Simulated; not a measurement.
# Lu2N6C3, r2SCAN: a self-consistent calculation at fixed positions

Program: an electronic-structure code (development build), plane waves with its own PAW datasets. The cell is strained, with displaced atoms. It was generated, and needn't be a real material.

## Input

Lengths are in Å, energies in eV and positions fractional. Keys for the starting density, mixing and convergence are left out.

```yaml
crystal:
  lattice:
    - [3.137807, 1.80339, 4.974549]
    - [-3.175341, 1.857823, 4.978463]
    - [0.028373, -3.616477, 4.959955]
  atoms:
    - { symbol: Lu, position: [0.172274, 0.164957, 0.171322] }
    - { symbol: Lu, position: [0.826811, 0.82951, 0.829849] }
    - { symbol: "N", position: [0.827979, 0.397319, 0.009729] }
    - { symbol: "N", position: [0.006305, 0.825462, 0.407429] }
    - { symbol: "N", position: [0.410765, 0.003161, 0.816577] }
    - { symbol: "N", position: [0.993345, 0.58473, 0.175164] }
    - { symbol: "N", position: [0.58839, 0.181058, 0.990401] }
    - { symbol: "N", position: [0.178344, 0.992836, 0.601172] }
    - { symbol: C, position: [0.304146, 0.999376, 0.692652] }
    - { symbol: C, position: [0.702174, 0.306669, 0.99129] }
    - { symbol: C, position: [0.002587, 0.705817, 0.292711] }
kpoints:
  mp_grid: { grid: [4, 4, 4], shift: [0.0, 0.5, 0.0] }
magnetization:
  spin_polarized: false
scf:
  occupations: { method: fermi_dirac }
  lower_state_search: "off"
hamiltonian:
  pseudopotentials: { kind: paw }
  xc: r2scan
basis:
  ecutwfc: 500
```

## Result

- Free energy: -32560.2055 eV per cell, -2960.0187 eV per atom (its zero depends on the PAW datasets)
- Energy extrapolated to zero smearing: -32560.2055 eV per cell
- Valence electrons: 92
- k-points at the start of the run: 32
- Spin: not polarised

Electrons near each atom are the smooth valence density's integral over a sphere (radii in Å: Lu 1.40, N 1.02, C 1.06). The spheres may overlap, only waves up to 11 Å⁻¹ are summed, and the values aren't ionic charges.

| Atom | Electrons |
|---|---|
| Lu 1 | 22.95 |
| Lu 2 | 22.93 |
| N 3 | 5.41 |
| N 4 | 5.36 |
| N 5 | 5.41 |
| N 6 | 5.26 |
| N 7 | 5.32 |
| N 8 | 5.51 |
| C 9 | 5.37 |
| C 10 | 5.08 |
| C 11 | 4.89 |

Long-wave Fourier components of the smooth valence density, as the integral over the cell of the density times exp(-iG·r), in electrons:

| h k l | d, Å | Re | Im |
|---|---|---|---|
| 0 1 0 | 5.170 | 27.7 | 0.03 |
| 0 0 1 | 5.106 | 27.0 | 0.34 |
| 1 0 0 | 5.098 | 26.3 | -0.07 |
| 1 1 1 | 4.971 | -30.7 | -0.62 |
| 1 0 1 | 4.419 | -23.2 | -0.31 |
| 1 1 0 | 4.411 | -22.9 | -0.74 |
| 0 1 1 | 4.381 | -23.0 | -0.15 |
| 0 1 -1 | 3.171 | 22.8 | -19.8 |
| 1 -1 0 | 3.156 | 22.8 | -20.3 |
| 1 0 -1 | 3.124 | 23.3 | 20.4 |
| 1 2 1 | 3.092 | -11.2 | -0.92 |
| 2 1 1 | 3.075 | -10.8 | -0.74 |
| 1 1 2 | 3.068 | -11.6 | 0.64 |
| 1 -1 1 | 2.704 | 3.63 | -0.31 |

This state isn't known to be the ground state.
